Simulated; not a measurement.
# Pt2Sb2, r2SCAN: a self-consistent calculation at fixed positions

Program: an electronic-structure code (development build), plane waves with its own PAW datasets. The cell is strained, with displaced atoms. It was generated, and needn't be a real material.

## Input

Lengths are in Å, energies in eV and positions fractional. Keys for the starting density, mixing and convergence are left out.

```yaml
crystal:
  lattice:
    - [2.037115, 3.572626, 0.10063]
    - [-2.040799, 3.574753, 0.037312]
    - [0.083892, 0.10552, 5.668048]
  atoms:
    - { symbol: Pt, position: [0.03565, 0.046901, 0.013761] }
    - { symbol: Pt, position: [0.96705, 0.004972, 0.522343] }
    - { symbol: Sb, position: [0.290163, 0.378479, 0.29447] }
    - { symbol: Sb, position: [0.669603, 0.697156, 0.739404] }
kpoints:
  mp_grid: { grid: [5, 5, 3], shift: [0.0, 0.0, 0.5] }
magnetization:
  spin_polarized: false
scf:
  occupations: { method: gaussian, width: 0.1889 }
  lower_state_search: "off"
hamiltonian:
  pseudopotentials: { kind: paw }
  xc: r2scan
basis:
  ecutwfc: 500
```

## Result

- Free energy: -38072.9976 eV per cell, -9518.2494 eV per atom (its zero depends on the PAW datasets)
- Energy extrapolated to zero smearing: -38072.9769 eV per cell
- Valence electrons: 66
- k-points at the start of the run: 38
- Spin: not polarised

Electrons near each atom are the smooth valence density's integral over a sphere (radii in Å: Pt 1.40, Sb 1.40). The spheres may overlap, only waves up to 11 Å⁻¹ are summed, and the values aren't ionic charges.

| Atom | Electrons |
|---|---|
| Pt 1 | 17.04 |
| Pt 2 | 17.33 |
| Sb 3 | 13.19 |
| Sb 4 | 13.25 |

Long-wave Fourier components of the smooth valence density, as its integral over the cell times exp(-iG·r), in electrons:

| h k l | d, Å | Re | Im |
|---|---|---|---|
| 0 0 1 | 5.663 | -4.15 | 1.29 |
| 1 1 0 | 3.572 | 11.5 | -2.71 |
| 0 1 0 | 3.543 | 13.9 | -1.46 |
| 1 0 0 | 3.538 | 16.9 | -1.16 |
| 1 1 1 | 3.074 | 13.9 | -10.3 |
| 1 0 1 | 3.063 | -15.8 | -4.46 |
| 0 1 -1 | 3.014 | 16.0 | -5.62 |
| 0 1 1 | 2.994 | -12.9 | 2.16 |
| 1 1 -1 | 2.971 | -12.7 | -7.89 |
| 1 0 -1 | 2.941 | 17.1 | -1.23 |
| 0 0 2 | 2.832 | 4.67 | -1.31 |
| 1 1 2 | 2.261 | 17.2 | -6.92 |
| 1 0 2 | 2.261 | 23.9 | -4.39 |
| 0 1 -2 | 2.220 | 17.7 | 0.90 |

This state isn't known to be the ground state.
